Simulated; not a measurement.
# Sb2Si2O7, r2SCAN: a self-consistent calculation at fixed positions

Program: an electronic-structure code (development build), plane waves with its own PAW datasets. The cell is a known structure type with other elements put in, then strained and with its atoms displaced. It was generated, and needn't be a real material.

## Input

Lengths are in Å, energies in eV and positions fractional. Keys for the starting density, mixing and convergence are left out.

```yaml
crystal:
  lattice:
    - [3.382971, 4.329929, -0.013588]
    - [3.310972, -4.274482, 0.000377]
    - [1.073995, 0.016266, -4.724914]
  atoms:
    - { symbol: Sb, position: [0.320489, 0.682697, 0.985645] }
    - { symbol: Sb, position: [0.714291, 0.315392, 0.011533] }
    - { symbol: Si, position: [0.235107, 0.227525, 0.565454] }
    - { symbol: Si, position: [0.809918, 0.775764, 0.434661] }
    - { symbol: O, position: [0.009394, 0.992007, 0.523128] }
    - { symbol: O, position: [0.430269, 0.440703, 0.274955] }
    - { symbol: O, position: [0.584774, 0.610051, 0.678159] }
    - { symbol: O, position: [0.380432, 0.100357, 0.781975] }
    - { symbol: O, position: [0.963808, 0.641326, 0.220256] }
    - { symbol: O, position: [0.617377, 0.900674, 0.250312] }
    - { symbol: O, position: [0.107661, 0.356389, 0.808737] }
kpoints:
  mp_grid: { grid: [4, 4, 4], shift: [0.0, 0.5, 0.5] }
magnetization:
  spin_polarized: false
scf:
  occupations: { method: fermi_dirac, width: 0.069 }
  lower_state_search: "off"
hamiltonian:
  pseudopotentials: { kind: paw }
  xc: r2scan
basis:
  ecutwfc: 500
```

## Result

- Free energy: -18257.8870 eV per cell, -1659.8079 eV per atom (its zero depends on the PAW datasets)
- Energy extrapolated to zero smearing: -18257.8870 eV per cell
- Valence electrons: 80
- k-points at the start of the run: 32
- Spin: not polarised

Electrons near each atom are the smooth valence density's integral over a sphere (radii in Å: Sb 1.40, Si 1.40, O 0.95). The spheres may overlap, only waves up to 11 Å⁻¹ are summed, and the values aren't ionic charges.

| Atom | Electrons |
|---|---|
| Sb 1 | 13.27 |
| Sb 2 | 12.89 |
| Si 3 | 7.17 |
| Si 4 | 7.74 |
| O 5 | 6.08 |
| O 6 | 5.89 |
| O 7 | 5.96 |
| O 8 | 5.89 |
| O 9 | 5.92 |
| O 10 | 5.81 |
| O 11 | 5.92 |

Long-wave Fourier components of the smooth valence density, as its integral over the cell times exp(-iG·r), in electrons:

| h k l | d, Å | Re | Im |
|---|---|---|---|
| 1 0 0 | 5.238 | -9.50 | -1.45 |
| 0 1 0 | 5.160 | -10.7 | 1.75 |
| 0 0 1 | 4.723 | 14.5 | 0.28 |
| 1 -1 0 | 4.302 | -0.95 | 2.47 |
| 1 0 1 | 3.874 | 1.37 | -1.55 |
| 0 1 1 | 3.834 | -3.68 | -0.89 |
| 1 1 0 | 3.262 | 8.17 | -0.92 |
| 1 0 -1 | 3.228 | -15.5 | -1.20 |
| 0 1 -1 | 3.215 | -18.7 | -4.33 |
| 1 -1 1 | 3.185 | -23.9 | 4.30 |
| 1 -1 -1 | 3.175 | -22.3 | -0.55 |
| 1 1 1 | 3.018 | 22.2 | -2.10 |
| 2 -1 0 | 2.640 | 7.98 | -5.21 |
| 2 0 0 | 2.619 | 0.94 | -0.19 |

This state isn't known to be the ground state.
